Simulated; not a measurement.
# WKPb2F6, PBE0: a self-consistent calculation at fixed positions

Program: an electronic-structure code (development build), plane waves with its own PAW datasets. The cell is a known structure type with other elements put in, at an estimated volume. It was generated, and needn't be a real material.

## Input

Lengths are in Å, energies in eV and positions fractional. Keys for the starting density, mixing and convergence are left out.

```yaml
crystal:
  lattice:
    - [0.0, 4.244073, 4.244073]
    - [4.244073, 0.0, 4.244073]
    - [4.244073, 4.244073, 0.0]
  atoms:
    - { symbol: W, position: [0.0, 0.0, 0.0] }
    - { symbol: K, position: [0.5, 0.5, 0.5] }
    - { symbol: Pb, position: [0.25, 0.25, 0.25] }
    - { symbol: Pb, position: [0.75, 0.75, 0.75] }
    - { symbol: F, position: [0.773, 0.227, 0.227] }
    - { symbol: F, position: [0.227, 0.773, 0.227] }
    - { symbol: F, position: [0.227, 0.773, 0.773] }
    - { symbol: F, position: [0.773, 0.227, 0.773] }
    - { symbol: F, position: [0.227, 0.227, 0.773] }
    - { symbol: F, position: [0.773, 0.773, 0.227] }
kpoints:
  mp_grid: { grid: [2, 2, 2], shift: [0, 0, 0] }
magnetization:
  spin_polarized: false
scf:
  occupations: { method: gaussian, width: 0.0234 }
hamiltonian:
  pseudopotentials: { kind: paw }
  xc: pbe0
total_charge: -1
basis:
  ecutwfc: 420
```

## Result

The hybrid ran on the mesh above. Its free energy and density were then corrected to a 4×4×4 mesh, by adding the change that a PBE run showed between the two meshes.

- Free energy: -40571.2597 eV per cell, -4057.1260 eV per atom (its zero depends on the PAW datasets)
- Valence electrons: 94
- k-points at the start of the run: 3
- Spin: not polarised

Electrons near each atom are the smooth valence density's integral over a sphere (radii in Å: W 1.40, K 1.40, Pb 1.40, F 0.96). The spheres may overlap, only waves up to 11 Å⁻¹ are summed, and the values aren't ionic charges.

| Atom | Electrons |
|---|---|
| W 1 | 13.43 |
| K 2 | 8.14 |
| Pb 3 | 11.97 |
| Pb 4 | 11.97 |
| F 5 | 6.81 |
| F 6 | 6.81 |
| F 7 | 6.81 |
| F 8 | 6.81 |
| F 9 | 6.81 |
| F 10 | 6.81 |

Long-wave Fourier components of the smooth valence density, as its integral over the cell times exp(-iG·r), in electrons:

| h k l | d, Å | Re | Im |
|---|---|---|---|
| 0 0 1 | 4.901 | 9.01 | 0.00 |
| 0 1 0 | 4.901 | 9.01 | 0.00 |
| 1 0 0 | 4.901 | 9.01 | 0.00 |
| 1 1 1 | 4.901 | 9.01 | 0.00 |
| 0 1 1 | 4.244 | 9.27 | 0.00 |
| 1 0 1 | 4.244 | 9.27 | 0.00 |
| 1 1 0 | 4.244 | 9.27 | 0.00 |
| 0 1 -1 | 3.001 | 17.2 | 0.00 |
| 1 0 -1 | 3.001 | 17.2 | 0.00 |
| 1 1 2 | 3.001 | 17.2 | 0.00 |
| 1 2 1 | 3.001 | 17.2 | 0.00 |
| 1 -1 0 | 3.001 | 17.2 | 0.00 |
| 2 1 1 | 3.001 | 17.2 | 0.00 |
| 0 1 2 | 2.559 | 0.38 | 0.00 |

This state isn't known to be the ground state.
